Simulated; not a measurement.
# H4Ba2Cd8, a composed functional: a self-consistent calculation at fixed positions

Program: an electronic-structure code (development build), plane waves with its own PAW datasets. The cell is a known structure type with other elements put in, at an estimated volume. It was generated, and needn't be a real material.

## Input

Lengths are in Å, energies in eV and positions fractional. Keys for the starting density, mixing and convergence are left out.

```yaml
crystal:
  lattice:
    - [8.044393, 0.0, 0.0]
    - [0.0, 8.044393, 0.0]
    - [0.0, 0.0, 4.287832]
  atoms:
    - { symbol: H, position: [0.27762, 0.27762, 0.0] }
    - { symbol: H, position: [0.22238, 0.77762, 0.5] }
    - { symbol: H, position: [0.72238, 0.72238, 0.0] }
    - { symbol: H, position: [0.77762, 0.22238, 0.5] }
    - { symbol: Ba, position: [0.0, 0.0, 0.0] }
    - { symbol: Ba, position: [0.5, 0.5, 0.5] }
    - { symbol: Cd, position: [0.84349, 0.4097, 0.0] }
    - { symbol: Cd, position: [0.0903, 0.34349, 0.5] }
    - { symbol: Cd, position: [0.15651, 0.5903, 0.0] }
    - { symbol: Cd, position: [0.9097, 0.65651, 0.5] }
    - { symbol: Cd, position: [0.34349, 0.0903, 0.5] }
    - { symbol: Cd, position: [0.5903, 0.15651, 0.0] }
    - { symbol: Cd, position: [0.65651, 0.9097, 0.5] }
    - { symbol: Cd, position: [0.4097, 0.84349, 0.0] }
kpoints:
  mp_grid: { grid: [3, 3, 4], shift: [0.0, 0.0, 0.5] }
magnetization:
  spin_polarized: false
scf:
  occupations: { method: methfessel_paxton, width: 0.0525 }
  lower_state_search: "off"
hamiltonian:
  pseudopotentials: { kind: paw }
  xc: { exchange: { pbe: 0.35, slater: 0.65 }, correlation: lyp }
total_charge: -2
basis:
  ecutwfc: 420
```

## Result

- Free energy: -76634.9987 eV per cell, -5473.9285 eV per atom (its zero depends on the PAW datasets)
- Energy extrapolated to zero smearing: -76634.9976 eV per cell
- Valence electrons: 186
- k-points at the start of the run: 6
- Spin: not polarised

Electrons near each atom are the smooth valence density's integral over a sphere (radii in Å: H 0.66, Ba 1.40, Cd 1.40). The spheres may overlap, only waves up to 11 Å⁻¹ are summed, and the values aren't ionic charges.

| Atom | Electrons |
|---|---|
| H 1 | 0.52 |
| H 2 | 0.52 |
| H 3 | 0.52 |
| H 4 | 0.52 |
| Ba 5 | 7.44 |
| Ba 6 | 7.44 |
| Cd 7 | 18.88 |
| Cd 8 | 18.88 |
| Cd 9 | 18.88 |
| Cd 10 | 18.88 |
| Cd 11 | 18.88 |
| Cd 12 | 18.88 |
| Cd 13 | 18.88 |
| Cd 14 | 18.88 |

Long-wave Fourier components of the smooth valence density, as its integral over the cell times exp(-iG·r), in electrons:

| h k l | d, Å | Re | Im |
|---|---|---|---|
| 1 1 0 | 5.688 | -51.8 | 0.00 |
| 1 -1 0 | 5.688 | -51.8 | 0.00 |
| 0 2 0 | 4.022 | 9.54 | 0.00 |
| 2 0 0 | 4.022 | 9.54 | 0.00 |
| 0 1 1 | 3.784 | -8.71 | 0.00 |
| 0 1 -1 | 3.784 | -8.71 | 0.00 |
| 1 0 1 | 3.784 | -8.71 | 0.00 |
| 1 0 -1 | 3.784 | -8.71 | 0.00 |
| 1 2 0 | 3.598 | -14.5 | 0.00 |
| 1 -2 0 | 3.598 | 14.5 | 0.00 |
| 2 1 0 | 3.598 | -14.5 | 0.00 |
| 2 -1 0 | 3.598 | 14.5 | 0.00 |
| 1 1 1 | 3.424 | 49.3 | 0.00 |
| 1 1 -1 | 3.424 | 49.3 | 0.00 |

This state isn't known to be the ground state.
